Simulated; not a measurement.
# CdCl2, r2SCAN: a self-consistent calculation at fixed positions

Program: an electronic-structure code (development build), plane waves with its own PAW datasets. The cell is a known structure type with other elements put in, at an estimated volume. It was generated, and needn't be a real material.

## Input

Lengths are in Å, energies in eV and positions fractional. Keys for the starting density, mixing and convergence are left out.

```yaml
crystal:
  lattice:
    - [1.92622, 3.336311, 0.0]
    - [-1.92622, 3.336311, 0.0]
    - [0.0, -2.224204, 6.069623]
  atoms:
    - { symbol: Cd, position: [0.0, 0.0, 0.0] }
    - { symbol: Cl, position: [0.25, 0.25, 0.75] }
    - { symbol: Cl, position: [0.75, 0.75, 0.25] }
kpoints:
  mp_grid: { grid: [6, 6, 3], shift: [0.5, 0.5, 0.0] }
magnetization:
  spin_polarized: false
scf:
  occupations: { method: fermi_dirac }
  lower_state_search: "off"
hamiltonian:
  pseudopotentials: { kind: paw }
  xc: r2scan
basis:
  ecutwfc: 500
```

## Result

- Free energy: -10439.3051 eV per cell, -3479.7684 eV per atom (its zero depends on the PAW datasets)
- Energy extrapolated to zero smearing: -10439.3051 eV per cell
- Valence electrons: 34
- k-points at the start of the run: 33
- Spin: not polarised

Electrons near each atom are the smooth valence density's integral over a sphere (radii in Å: Cd 1.40, Cl 1.28). The spheres may overlap, only waves up to 11 Å⁻¹ are summed, and the values aren't ionic charges.

| Atom | Electrons |
|---|---|
| Cd 1 | 18.50 |
| Cl 2 | 6.20 |
| Cl 3 | 6.20 |

Long-wave Fourier components of the smooth valence density, as its integral over the cell times exp(-iG·r), in electrons:

| h k l | d, Å | Re | Im |
|---|---|---|---|
| 0 0 1 | 6.070 | 17.7 | 0.00 |
| 1 1 -1 | 3.282 | 14.1 | 0.00 |
| 0 1 0 | 3.282 | 14.1 | 0.00 |
| 1 0 0 | 3.282 | 14.1 | 0.00 |
| 1 1 0 | 3.133 | 6.35 | 0.00 |
| 0 1 -1 | 3.133 | 6.35 | 0.00 |
| 1 0 -1 | 3.133 | 6.35 | 0.00 |
| 0 0 2 | 3.035 | 6.45 | 0.00 |
| 0 1 1 | 2.691 | 18.3 | 0.00 |
| 1 0 1 | 2.691 | 18.3 | 0.00 |
| 1 1 -2 | 2.691 | 18.3 | 0.00 |
| 0 1 -2 | 2.460 | 11.5 | 0.00 |
| 1 0 -2 | 2.460 | 11.5 | 0.00 |
| 1 1 1 | 2.460 | 11.5 | 0.00 |

This state isn't known to be the ground state.
